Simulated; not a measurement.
# NaCd3Be2F8, RPBE: a self-consistent calculation at fixed positions

Program: an electronic-structure code (development build), plane waves with its own PAW datasets. The cell is a known structure type with other elements put in, then strained and with its atoms displaced. It was generated, and needn't be a real material.

## Input

Lengths are in Å, energies in eV and positions fractional. Keys for the starting density, mixing and convergence are left out.

```yaml
crystal:
  lattice:
    - [5.270653, -0.009076, -0.065915]
    - [-2.643186, 4.558502, 0.020287]
    - [-0.085797, -0.019043, 6.983218]
  atoms:
    - { symbol: Na, position: [0.010802, 0.000719, 0.013174] }
    - { symbol: Cd, position: [0.001327, 0.013166, 0.488464] }
    - { symbol: Cd, position: [0.350552, 0.675142, 0.147666] }
    - { symbol: Cd, position: [0.664725, 0.318809, 0.858013] }
    - { symbol: Be, position: [0.331134, 0.685041, 0.75174] }
    - { symbol: Be, position: [0.657428, 0.334993, 0.251244] }
    - { symbol: F, position: [0.366008, 0.712265, 0.528601] }
    - { symbol: F, position: [0.665392, 0.347592, 0.449252] }
    - { symbol: F, position: [0.199826, 0.805452, 0.818927] }
    - { symbol: F, position: [0.166579, 0.351927, 0.82317] }
    - { symbol: F, position: [0.599238, 0.807591, 0.842796] }
    - { symbol: F, position: [0.832536, 0.174519, 0.17341] }
    - { symbol: F, position: [0.367062, 0.184588, 0.178276] }
    - { symbol: F, position: [0.811189, 0.618494, 0.163164] }
kpoints:
  mp_grid: { grid: [4, 4, 3], shift: [0.5, 0.5, 0.5] }
magnetization:
  spin_polarized: false
scf:
  occupations: { method: fermi_dirac }
  lower_state_search: "off"
hamiltonian:
  pseudopotentials: { kind: paw }
  xc: rpbe
basis:
  ecutwfc: 420
```

## Result

- Free energy: -32952.2734 eV per cell, -2353.7338 eV per atom (its zero depends on the PAW datasets)
- Energy extrapolated to zero smearing: -32952.2110 eV per cell
- Valence electrons: 129
- k-points at the start of the run: 24
- Spin: not polarised

Electrons near each atom are the smooth valence density's integral over a sphere (radii in Å: Na 1.40, Cd 1.40, Be 1.31, F 0.96). The spheres may overlap, only waves up to 11 Å⁻¹ are summed, and the values aren't ionic charges.

| Atom | Electrons |
|---|---|
| Na 1 | 9.16 |
| Cd 2 | 18.49 |
| Cd 3 | 18.51 |
| Cd 4 | 18.52 |
| Be 5 | 8.98 |
| Be 6 | 8.24 |
| F 7 | 6.75 |
| F 8 | 6.83 |
| F 9 | 6.93 |
| F 10 | 6.77 |
| F 11 | 6.87 |
| F 12 | 6.78 |
| F 13 | 6.86 |
| F 14 | 6.84 |

Long-wave Fourier components of the smooth valence density, as its integral over the cell times exp(-iG·r), in electrons:

| h k l | d, Å | Re | Im |
|---|---|---|---|
| 0 0 1 | 6.981 | 18.3 | -3.31 |
| 1 -1 0 | 4.568 | 0.48 | 2.86 |
| 1 0 0 | 4.554 | -1.32 | -0.22 |
| 0 1 0 | 4.554 | 4.97 | -1.00 |
| 1 0 -1 | 3.857 | -7.40 | 1.47 |
| 1 -1 -1 | 3.856 | -16.3 | 5.11 |
| 0 1 -1 | 3.824 | -16.8 | 0.77 |
| 0 1 1 | 3.804 | -5.25 | -0.45 |
| 1 -1 1 | 3.790 | -6.27 | -4.72 |
| 1 0 1 | 3.773 | -15.0 | -0.36 |
| 0 0 2 | 3.491 | 3.92 | 2.65 |
| 1 0 -2 | 2.804 | 31.6 | 2.86 |
| 1 -1 -2 | 2.799 | 3.49 | 2.02 |
| 0 1 -2 | 2.778 | 0.22 | 0.82 |

This state isn't known to be the ground state.
